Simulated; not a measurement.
# Cd6Pd2, r2SCAN +U: a self-consistent calculation at fixed positions

Program: an electronic-structure code (development build), plane waves with its own PAW datasets. The cell is a known structure type with other elements put in, at an estimated volume. It was generated, and needn't be a real material.

## Input

Lengths are in Å, energies in eV and positions fractional. Keys for the starting density, mixing and convergence are left out.

```yaml
crystal:
  lattice:
    - [5.662509, 0.0, 0.0]
    - [0.0, 5.662509, 0.0]
    - [0.0, 0.0, 5.662509]
  atoms:
    - { symbol: Cd, position: [0.25, 0.0, 0.5] }
    - { symbol: Cd, position: [0.5, 0.75, 0.0] }
    - { symbol: Cd, position: [0.75, 0.0, 0.5] }
    - { symbol: Cd, position: [0.5, 0.25, 0.0] }
    - { symbol: Cd, position: [0.0, 0.5, 0.75] }
    - { symbol: Cd, position: [0.0, 0.5, 0.25] }
    - { symbol: Pd, position: [0.0, 0.0, 0.0] }
    - { symbol: Pd, position: [0.5, 0.5, 0.5] }
kpoints:
  mp_grid: { grid: [3, 3, 3], shift: [0.0, 0.0, 0.0] }
magnetization:
  spin_polarized: false
scf:
  occupations: { method: fermi_dirac }
  lower_state_search: "off"
hamiltonian:
  pseudopotentials: { kind: paw }
  xc: r2scan
  hubbard:
    projectors: all-electron-ortho-atomic
    sites: [{ species: Pd, l: d, u_eff: 2.71 }]
basis:
  ecutwfc: 500
```

## Result

- Free energy: -63579.9458 eV per cell, -7947.4932 eV per atom (its zero depends on the PAW datasets)
- Energy extrapolated to zero smearing: -63579.8934 eV per cell
- Valence electrons: 156
- k-points at the start of the run: 4
- Spin: not polarised

Electrons near each atom are the smooth valence density's integral over a sphere (radii in Å: Cd 1.40, Pd 1.40). The spheres may overlap, only waves up to 11 Å⁻¹ are summed, and the values aren't ionic charges.

| Atom | Electrons |
|---|---|
| Cd 1 | 18.63 |
| Cd 2 | 18.63 |
| Cd 3 | 18.63 |
| Cd 4 | 18.63 |
| Cd 5 | 18.63 |
| Cd 6 | 18.63 |
| Pd 7 | 17.14 |
| Pd 8 | 17.14 |

Eigenvalues of the Hubbard occupation matrices (for one spin):

- Pd 7 4d: 0.97 0.97 0.98 0.98 0.98
- Pd 8 4d: 0.97 0.97 0.98 0.98 0.98

Long-wave Fourier components of the smooth valence density, as its integral over the cell times exp(-iG·r), in electrons:

| h k l | d, Å | Re | Im |
|---|---|---|---|
| 0 1 1 | 4.004 | -3.31 | 0.00 |
| 0 1 -1 | 4.004 | -3.31 | 0.00 |
| 1 0 1 | 4.004 | -3.31 | 0.00 |
| 1 0 -1 | 4.004 | -3.31 | 0.00 |
| 1 1 0 | 4.004 | -3.31 | 0.00 |
| 1 -1 0 | 4.004 | -3.31 | 0.00 |
| 0 0 2 | 2.831 | 48.2 | 0.00 |
| 0 2 0 | 2.831 | 48.2 | 0.00 |
| 2 0 0 | 2.831 | 48.2 | 0.00 |
| 0 1 2 | 2.532 | 47.2 | 0.00 |
| 0 1 -2 | 2.532 | 47.2 | 0.00 |
| 0 2 1 | 2.532 | -47.2 | 0.00 |
| 0 2 -1 | 2.532 | -47.2 | 0.00 |
| 1 0 2 | 2.532 | -47.2 | 0.00 |

This state isn't known to be the ground state.
